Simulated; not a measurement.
# Ru6Tm2B4, r2SCAN: a self-consistent calculation at fixed positions

Program: an electronic-structure code (development build), plane waves with its own PAW datasets. The cell is a slab in vacuum. It was generated, and needn't be a real material.

## Input

Lengths are in Å, energies in eV and positions fractional. Keys for the starting density, mixing and convergence are left out.

```yaml
crystal:
  lattice:
    - [5.535164, 0.0, 0.0]
    - [2.76709, 4.781182, 0.0]
    - [0.0, 0.0, 15.42006]
  atoms:
    - { symbol: Ru, position: [0.493558, 0.538301, 0.147759] }
    - { symbol: Ru, position: [0.484082, 0.533779, 0.357816] }
    - { symbol: Ru, position: [0.519952, 0.963615, 0.136544] }
    - { symbol: Ru, position: [0.569972, 0.991089, 0.351645] }
    - { symbol: Ru, position: [0.027275, 0.480855, 0.144805] }
    - { symbol: Ru, position: [0.987471, 0.530435, 0.348165] }
    - { symbol: Tm, position: [0.045042, 0.985894, 0.042115] }
    - { symbol: Tm, position: [0.956697, 0.03189, 0.246604] }
    - { symbol: B, position: [0.373206, 0.337783, 0.048215] }
    - { symbol: B, position: [0.343088, 0.35797, 0.251534] }
    - { symbol: B, position: [0.665393, 0.635124, 0.048483] }
    - { symbol: B, position: [0.698951, 0.673033, 0.252736] }
kpoints:
  mp_grid: { grid: [4, 4, 1], shift: [0.0, 0.5, 0.0] }
magnetization:
  spin_polarized: false
scf:
  occupations: { method: gaussian, width: 0.0792 }
  lower_state_search: standard
hamiltonian:
  pseudopotentials: { kind: paw }
  xc: r2scan
basis:
  ecutwfc: 500
```

## Result

- Free energy: -61807.6665 eV per cell, -5150.6389 eV per atom (its zero depends on the PAW datasets)
- Energy extrapolated to zero smearing: -61807.6008 eV per cell
- Valence electrons: 154
- k-points at the start of the run: 8
- Spin: not polarised

Electrons near each atom are the smooth valence density's integral over a sphere (radii in Å: Ru 1.40, Tm 1.40, B 1.15). The spheres may overlap, only waves up to 11 Å⁻¹ are summed, and the values aren't ionic charges.

| Atom | Electrons |
|---|---|
| Ru 1 | 15.60 |
| Ru 2 | 14.98 |
| Ru 3 | 15.43 |
| Ru 4 | 15.16 |
| Ru 5 | 15.34 |
| Ru 6 | 15.26 |
| Tm 7 | 20.82 |
| Tm 8 | 20.87 |
| B 9 | 2.52 |
| B 10 | 2.80 |
| B 11 | 2.79 |
| B 12 | 3.07 |

Long-wave Fourier components of the smooth valence density, as its integral over the cell times exp(-iG·r), in electrons:

| h k l | d, Å | Re | Im |
|---|---|---|---|
| 0 0 1 | 15.420 | 28.7 | -110 |
| 0 0 2 | 7.710 | -26.1 | -15.4 |
| 0 0 3 | 5.140 | 16.9 | -24.8 |
| 1 0 0 | 4.791 | 7.74 | 4.60 |
| 1 1 0 | 4.790 | 9.47 | -0.20 |
| 0 1 0 | 4.781 | 7.80 | 8.24 |
| 1 0 1 | 4.575 | 22.0 | -10.3 |
| 1 0 -1 | 4.575 | 7.33 | -6.33 |
| 1 1 1 | 4.575 | 17.1 | -10.1 |
| 1 1 -1 | 4.575 | 12.6 | -6.26 |
| 0 1 1 | 4.567 | 21.3 | 0.15 |
| 0 1 -1 | 4.567 | 11.6 | 1.10 |
| 1 0 2 | 4.069 | -6.66 | -17.8 |
| 1 0 -2 | 4.069 | 9.13 | -3.06 |

This state isn't known to be the ground state.
